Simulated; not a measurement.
# Zr2S2, PBE: a self-consistent calculation at fixed positions

Program: an electronic-structure code (development build), plane waves with its own PAW datasets. The cell matches entry 9008959 of the Crystallography Open Database, at 1.046 times its volume per atom.

## Input

Lengths are in Å, energies in eV and positions fractional. Keys for the starting density, mixing and convergence are left out.

```yaml
crystal:
  lattice:
    - [3.603566, 0.0, 0.0]
    - [0.0, 3.603566, 0.0]
    - [0.0, 0.0, 6.405212]
  atoms:
    - { symbol: Zr, position: [0.0, 0.5, 0.19] }
    - { symbol: Zr, position: [0.5, 0.0, 0.81] }
    - { symbol: S, position: [0.0, 0.5, 0.69] }
    - { symbol: S, position: [0.5, 0.0, 0.31] }
kpoints:
  mp_grid: { grid: [5, 5, 3], shift: [0.0, 0.0, 0.5] }
magnetization:
  spin_polarized: false
scf:
  occupations: { method: gaussian, width: 0.0156 }
  lower_state_search: "off"
hamiltonian:
  pseudopotentials: { kind: paw }
  xc: pbe
basis:
  ecutwfc: 420
```

## Result

- Free energy: -10177.1492 eV per cell, -2544.2873 eV per atom (its zero depends on the PAW datasets)
- Energy extrapolated to zero smearing: -10177.1488 eV per cell
- Valence electrons: 36
- k-points at the start of the run: 12
- Spin: not polarised

Electrons near each atom are the smooth valence density's integral over a sphere (radii in Å: Zr 1.40, S 1.32). The spheres may overlap, only waves up to 11 Å⁻¹ are summed, and the values aren't ionic charges.

| Atom | Electrons |
|---|---|
| Zr 1 | 9.92 |
| Zr 2 | 9.92 |
| S 3 | 5.42 |
| S 4 | 5.42 |

Long-wave Fourier components of the smooth valence density, as its integral over the cell times exp(-iG·r), in electrons:

| h k l | d, Å | Re | Im |
|---|---|---|---|
| 0 0 1 | 6.405 | 3.72 | 0.00 |
| 0 0 2 | 3.203 | -13.4 | 0.00 |
| 0 1 1 | 3.141 | 0.00 | 6.20 |
| 0 1 -1 | 3.141 | 0.00 | -6.20 |
| 1 0 1 | 3.141 | 0.00 | -6.20 |
| 1 0 -1 | 3.141 | 0.00 | 6.20 |
| 1 1 0 | 2.548 | -13.1 | 0.00 |
| 1 -1 0 | 2.548 | -13.1 | 0.00 |
| 0 1 2 | 2.394 | 0.00 | 8.14 |
| 0 1 -2 | 2.394 | 0.00 | -8.14 |
| 1 0 2 | 2.394 | 0.00 | -8.14 |
| 1 0 -2 | 2.394 | 0.00 | 8.14 |
| 1 1 1 | 2.368 | -1.94 | 0.00 |
| 1 1 -1 | 2.368 | -1.94 | 0.00 |

This state isn't known to be the ground state.
